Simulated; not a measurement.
# Pb2H4Zr2Se8, r2SCAN: a self-consistent calculation at fixed positions

Program: an electronic-structure code (development build), plane waves with its own PAW datasets. The cell is a known structure type with other elements put in, then strained and with its atoms displaced. It was generated, and needn't be a real material.

## Input

Lengths are in Å, energies in eV and positions fractional. Keys for the starting density, mixing and convergence are left out.

```yaml
crystal:
  lattice:
    - [-0.152999, 7.566544, -0.008868]
    - [7.546855, -3.927277, 0.195768]
    - [1.981837, -0.034355, -5.874016]
  atoms:
    - { symbol: Pb, position: [0.610869, 0.003019, 0.791705] }
    - { symbol: Pb, position: [0.367201, 0.975837, 0.239638] }
    - { symbol: H, position: [0.57499, 0.485043, 0.754395] }
    - { symbol: H, position: [0.158451, 0.493584, 0.72304] }
    - { symbol: H, position: [0.366551, 0.496482, 0.208271] }
    - { symbol: H, position: [0.910662, 0.496451, 0.272259] }
    - { symbol: Zr, position: [0.124143, 0.962985, 0.78861] }
    - { symbol: Zr, position: [0.867062, 0.994525, 0.253427] }
    - { symbol: Se, position: [0.227575, 0.224671, 0.993475] }
    - { symbol: Se, position: [0.987473, 0.785151, 0.513344] }
    - { symbol: Se, position: [0.784964, 0.792982, 0.020689] }
    - { symbol: Se, position: [0.994406, 0.195613, 0.502545] }
    - { symbol: Se, position: [0.440446, 0.216828, 0.520911] }
    - { symbol: Se, position: [0.233457, 0.771059, 0.914281] }
    - { symbol: Se, position: [0.575183, 0.796956, 0.451879] }
    - { symbol: Se, position: [0.705441, 0.175558, 0.040445] }
kpoints:
  mp_grid: { grid: [3, 3, 3], shift: [0.0, 0.5, 0.5] }
magnetization:
  spin_polarized: false
scf:
  occupations: { method: fermi_dirac }
  lower_state_search: "off"
hamiltonian:
  pseudopotentials: { kind: paw }
  xc: r2scan
basis:
  ecutwfc: 500
```

## Result

- Free energy: -76111.0665 eV per cell, -4756.9417 eV per atom (its zero depends on the PAW datasets)
- Energy extrapolated to zero smearing: -76110.9155 eV per cell
- Valence electrons: 184
- k-points at the start of the run: 14
- Spin: not polarised

Electrons near each atom are the smooth valence density's integral over a sphere (radii in Å: Pb 1.40, H 0.66, Zr 1.40, Se 1.40). The spheres may overlap, only waves up to 11 Å⁻¹ are summed, and the values aren't ionic charges.

| Atom | Electrons |
|---|---|
| Pb 1 | 12.28 |
| Pb 2 | 12.17 |
| H 3 | 0.42 |
| H 4 | 0.43 |
| H 5 | 0.43 |
| H 6 | 0.44 |
| Zr 7 | 10.74 |
| Zr 8 | 10.83 |
| Se 9 | 14.99 |
| Se 10 | 15.17 |
| Se 11 | 15.31 |
| Se 12 | 15.06 |
| Se 13 | 15.01 |
| Se 14 | 15.51 |
| Se 15 | 15.41 |
| Se 16 | 15.57 |

Long-wave Fourier components of the smooth valence density, as its integral over the cell times exp(-iG·r), in electrons:

| h k l | d, Å | Re | Im |
|---|---|---|---|
| 0 1 0 | 7.136 | 71.2 | 5.43 |
| 1 -1 0 | 6.790 | 8.36 | -1.15 |
| 1 0 0 | 6.580 | 1.90 | 0.98 |
| 0 0 1 | 5.923 | 3.89 | 0.86 |
| 0 1 1 | 5.409 | 1.80 | -1.92 |
| 1 -1 -1 | 4.808 | -20.5 | 5.65 |
| 1 0 1 | 4.736 | 11.1 | 1.42 |
| 1 -1 1 | 4.183 | -1.71 | -5.17 |
| 1 0 -1 | 4.130 | -14.4 | -5.52 |
| 1 -2 0 | 4.097 | -9.60 | 3.15 |
| 0 1 -1 | 4.012 | 6.47 | 2.26 |
| 1 1 0 | 3.959 | -11.2 | 13.4 |
| 1 -2 -1 | 3.859 | -3.47 | 4.50 |
| 2 -1 0 | 3.781 | -5.56 | 0.68 |

This state isn't known to be the ground state.
